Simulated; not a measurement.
# Sm2Cd2, PBE +U: a self-consistent calculation at fixed positions

Program: an electronic-structure code (development build), plane waves with its own PAW datasets. The cell matches entry 1524195 of the Crystallography Open Database, at 1.028 times its volume per atom.

## Input

Lengths are in Å, energies in eV and positions fractional. Keys for the starting density, mixing and convergence are left out.

```yaml
crystal:
  lattice:
    - [7.67013156, 0.0, 0.0]
    - [0.0, 3.83506578, 0.0]
    - [0.0, 0.0, 3.83506578]
  atoms:
    - { symbol: Sm, position: [0.25, 0.5, 0.5], spin: 5.0 }
    - { symbol: Sm, position: [0.75, 0.5, 0.5], spin: -5.0 }
    - { symbol: Cd, position: [0.0, 0.0, 0.0] }
    - { symbol: Cd, position: [0.5, 0.0, 0.0] }
kpoints:
  mp_grid: { grid: [3, 5, 5], shift: [0.5, 0.5, 0.5] }
magnetization:
  spin_polarized: true
scf:
  occupations: { method: fermi_dirac, width: 0.0425 }
hamiltonian:
  pseudopotentials: { kind: paw }
  xc: pbe
  hubbard:
    projectors: all-electron-ortho-atomic
    sites: [{ species: Sm, l: f, u_eff: 5.92 }]
basis:
  ecutwfc: 420
```

## Result

- Free energy: -32998.1231 eV per cell, -8249.5308 eV per atom (its zero depends on the PAW datasets)
- Energy extrapolated to zero smearing: -32998.1169 eV per cell
- Valence electrons: 72
- k-points at the start of the run: 38 (the crystal's symmetry wasn't imposed)
- Spin: collinear
- Total spin moment of the cell: about 0.0 μB

Electrons near each atom are the smooth valence density's integral over a sphere (radii in Å: Sm 1.40, Cd 1.40). The spheres may overlap, only waves up to 11 Å⁻¹ are summed, and the values aren't ionic charges. The spin moments are the program's own, from other spheres that don't overlap.

| Atom | Electrons | Spin moment, μB |
|---|---|---|
| Sm 1 | 13.84 | 5.94 |
| Sm 2 | 13.84 | -5.94 |
| Cd 3 | 18.80 | 0.00 |
| Cd 4 | 18.80 | 0.00 |

Long-wave Fourier components of the smooth valence density, as its integral over the cell times exp(-iG·r), in electrons:

| h k l | d, Å | Re | Im |
|---|---|---|---|
| 0 0 1 | 3.835 | 9.53 | 0.00 |
| 0 1 0 | 3.835 | 9.53 | 0.00 |
| 2 0 0 | 3.835 | 9.57 | 0.00 |
| 0 1 1 | 2.712 | 40.9 | 0.00 |
| 0 1 -1 | 2.712 | 40.9 | 0.00 |
| 2 0 1 | 2.712 | 40.9 | 0.00 |
| 2 0 -1 | 2.712 | 40.9 | 0.00 |
| 2 1 0 | 2.712 | 40.9 | 0.00 |
| 2 -1 0 | 2.712 | 40.9 | 0.00 |
| 2 1 1 | 2.214 | 8.07 | 0.00 |
| 2 1 -1 | 2.214 | 8.07 | 0.00 |
| 2 -1 1 | 2.214 | 8.07 | 0.00 |
| 2 -1 -1 | 2.214 | 8.07 | 0.00 |
| 0 0 2 | 1.917 | 27.2 | 0.00 |

This state isn't known to be the ground state. An open f shell has many self-consistent states, and a run often ends in a higher one.
